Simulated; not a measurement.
# O4IPrBi2, PBE +U: a self-consistent calculation at fixed positions

Program: an electronic-structure code (development build), plane waves with its own PAW datasets. The cell is strained, with displaced atoms. It was generated, and needn't be a real material.

## Input

Lengths are in Å, energies in eV and positions fractional. Keys for the starting density, mixing and convergence are left out.

```yaml
crystal:
  lattice:
    - [3.963063, -0.053671, 0.01937]
    - [-0.053671, 4.01776, 0.015911]
    - [0.046944, 0.03856, 9.654083]
  atoms:
    - { symbol: O, position: [0.495115, 0.008102, 0.848066] }
    - { symbol: O, position: [0.010423, 0.499752, 0.849311] }
    - { symbol: O, position: [0.500199, 0.004103, 0.150921] }
    - { symbol: O, position: [0.000616, 0.493316, 0.149679] }
    - { symbol: I, position: [0.999743, 0.01054, 0.498346] }
    - { symbol: Pr, position: [0.001896, 0.001349, 0.000658], spin: 2.0 }
    - { symbol: Bi, position: [0.516873, 0.507663, 0.736142] }
    - { symbol: Bi, position: [0.498289, 0.50805, 0.260284] }
kpoints:
  mp_grid: { grid: [5, 5, 2], shift: [0.5, 0.0, 0.5] }
magnetization:
  spin_polarized: true
scf:
  occupations: { method: fermi_dirac }
hamiltonian:
  pseudopotentials: { kind: paw }
  xc: pbe
  hubbard:
    projectors: atomic
    sites: [{ species: Pr, l: f, u: 6.96, j: 0.7 }]
basis:
  ecutwfc: 420
```

## Result

- Free energy: -41514.5250 eV per cell, -5189.3156 eV per atom (its zero depends on the PAW datasets)
- Energy extrapolated to zero smearing: -41514.5250 eV per cell
- Valence electrons: 84
- k-points at the start of the run: 25
- Spin: collinear
- Total spin moment of the cell: about 2.0 μB

Electrons near each atom are the smooth valence density's integral over a sphere (radii in Å: O 0.95, I 1.40, Pr 1.40, Bi 1.40). The spheres may overlap, only waves up to 11 Å⁻¹ are summed, and the values aren't ionic charges. The spin moments are the program's own, from other spheres that don't overlap.

| Atom | Electrons | Spin moment, μB |
|---|---|---|
| O 1 | 5.67 | -0.01 |
| O 2 | 5.67 | -0.01 |
| O 3 | 5.68 | -0.01 |
| O 4 | 5.68 | -0.01 |
| I 5 | 15.12 | 0.00 |
| Pr 6 | 10.39 | 1.91 |
| Bi 7 | 12.67 | 0.00 |
| Bi 8 | 12.69 | 0.00 |

Eigenvalues of the Hubbard occupation matrices (spin up; spin down):

- Pr 6 4f: 0.01 0.01 0.01 0.01 0.05 1.00 1.00; 0.01 0.01 0.01 0.01 0.01 0.01 0.04

Long-wave Fourier components of the smooth valence density, as the integral over the cell of the density times exp(-iG·r), in electrons:

| h k l | d, Å | Re | Im |
|---|---|---|---|
| 0 0 1 | 9.653 | 7.30 | -0.19 |
| 0 0 2 | 4.827 | -6.46 | -0.32 |
| 0 1 0 | 4.017 | 0.37 | -0.54 |
| 1 0 0 | 3.962 | 0.40 | 0.35 |
| 0 1 1 | 3.719 | -3.18 | 0.15 |
| 0 1 -1 | 3.698 | -3.07 | 0.44 |
| 1 0 1 | 3.678 | -3.74 | -0.57 |
| 1 0 -1 | 3.652 | -2.34 | -0.39 |
| 0 0 3 | 3.218 | -18.8 | -0.45 |
| 0 1 2 | 3.100 | 32.1 | -0.83 |
| 1 0 2 | 3.077 | 32.7 | -0.14 |
| 0 1 -2 | 3.075 | 31.9 | -1.85 |
| 1 0 -2 | 3.048 | 31.3 | -1.15 |
| 1 -1 0 | 2.859 | 12.2 | 0.69 |

This state isn't known to be the ground state. An open f shell has many self-consistent states, and a run often ends in a higher one.
